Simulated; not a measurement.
# HoK3O8C2, r2SCAN: a self-consistent calculation at fixed positions

Program: an electronic-structure code (development build), plane waves with its own PAW datasets. The cell is a known structure type with other elements put in, at an estimated volume. It was generated, and needn't be a real material.

## Input

Lengths are in Å, energies in eV and positions fractional. Keys for the starting density, mixing and convergence are left out.

```yaml
crystal:
  lattice:
    - [5.706164, 0.0, 0.0]
    - [-2.853082, 4.941687, 0.0]
    - [0.0, 0.0, 7.388114]
  atoms:
    - { symbol: Ho, position: [0.0, 0.0, 0.5] }
    - { symbol: K, position: [0.6667, 0.3333, 0.7032] }
    - { symbol: K, position: [0.3333, 0.6667, 0.2968] }
    - { symbol: O, position: [0.6667, 0.3333, 0.0409] }
    - { symbol: O, position: [0.3333, 0.6667, 0.9591] }
    - { symbol: C, position: [0.6667, 0.3333, 0.2531] }
    - { symbol: C, position: [0.3333, 0.6667, 0.7469] }
    - { symbol: K, position: [0.0, 0.0, 0.0] }
    - { symbol: O, position: [0.1732, 0.3463, 0.6717] }
    - { symbol: O, position: [0.6537, 0.8269, 0.6717] }
    - { symbol: O, position: [0.1731, 0.8268, 0.6717] }
    - { symbol: O, position: [0.3463, 0.1732, 0.3283] }
    - { symbol: O, position: [0.8269, 0.6537, 0.3283] }
    - { symbol: O, position: [0.8268, 0.1731, 0.3283] }
kpoints:
  mp_grid: { grid: [4, 4, 3], shift: [0.0, 0.0, 0.0] }
magnetization:
  spin_polarized: false
scf:
  occupations: { method: gaussian, width: 0.0263 }
  lower_state_search: standard
hamiltonian:
  pseudopotentials: { kind: paw }
  xc: r2scan
basis:
  ecutwfc: 500
```

## Result

- Free energy: -21003.8511 eV per cell, -1500.2751 eV per atom (its zero depends on the PAW datasets)
- Energy extrapolated to zero smearing: -21003.8511 eV per cell
- Valence electrons: 104
- k-points at the start of the run: 17
- Spin: not polarised

Electrons near each atom are the smooth valence density's integral over a sphere (radii in Å: Ho 1.40, K 1.40, O 0.95, C 1.06). The spheres may overlap, only waves up to 11 Å⁻¹ are summed, and the values aren't ionic charges.

| Atom | Electrons |
|---|---|
| Ho 1 | 19.26 |
| K 2 | 7.87 |
| K 3 | 7.87 |
| O 4 | 5.52 |
| O 5 | 5.52 |
| C 6 | 3.62 |
| C 7 | 3.62 |
| K 8 | 7.80 |
| O 9 | 5.60 |
| O 10 | 5.60 |
| O 11 | 5.60 |
| O 12 | 5.60 |
| O 13 | 5.60 |
| O 14 | 5.60 |

Long-wave Fourier components of the smooth valence density, as its integral over the cell times exp(-iG·r), in electrons:

| h k l | d, Å | Re | Im |
|---|---|---|---|
| 0 0 1 | 7.388 | -21.0 | 0.00 |
| 0 1 0 | 4.942 | 12.7 | 0.00 |
| 1 0 0 | 4.942 | 12.7 | 0.00 |
| 1 -1 0 | 4.942 | 12.6 | 0.00 |
| 0 1 1 | 4.107 | -19.4 | 0.00 |
| 0 1 -1 | 4.107 | -9.59 | 0.00 |
| 1 0 1 | 4.107 | -9.59 | 0.00 |
| 1 0 -1 | 4.107 | -19.4 | 0.00 |
| 1 -1 1 | 4.107 | -19.4 | 0.00 |
| 1 -1 -1 | 4.107 | -9.59 | 0.00 |
| 0 0 2 | 3.694 | -1.34 | 0.00 |
| 0 1 2 | 2.959 | 17.1 | 0.00 |
| 0 1 -2 | 2.959 | 20.1 | 0.00 |
| 1 0 2 | 2.959 | 20.1 | 0.00 |

This state isn't known to be the ground state.
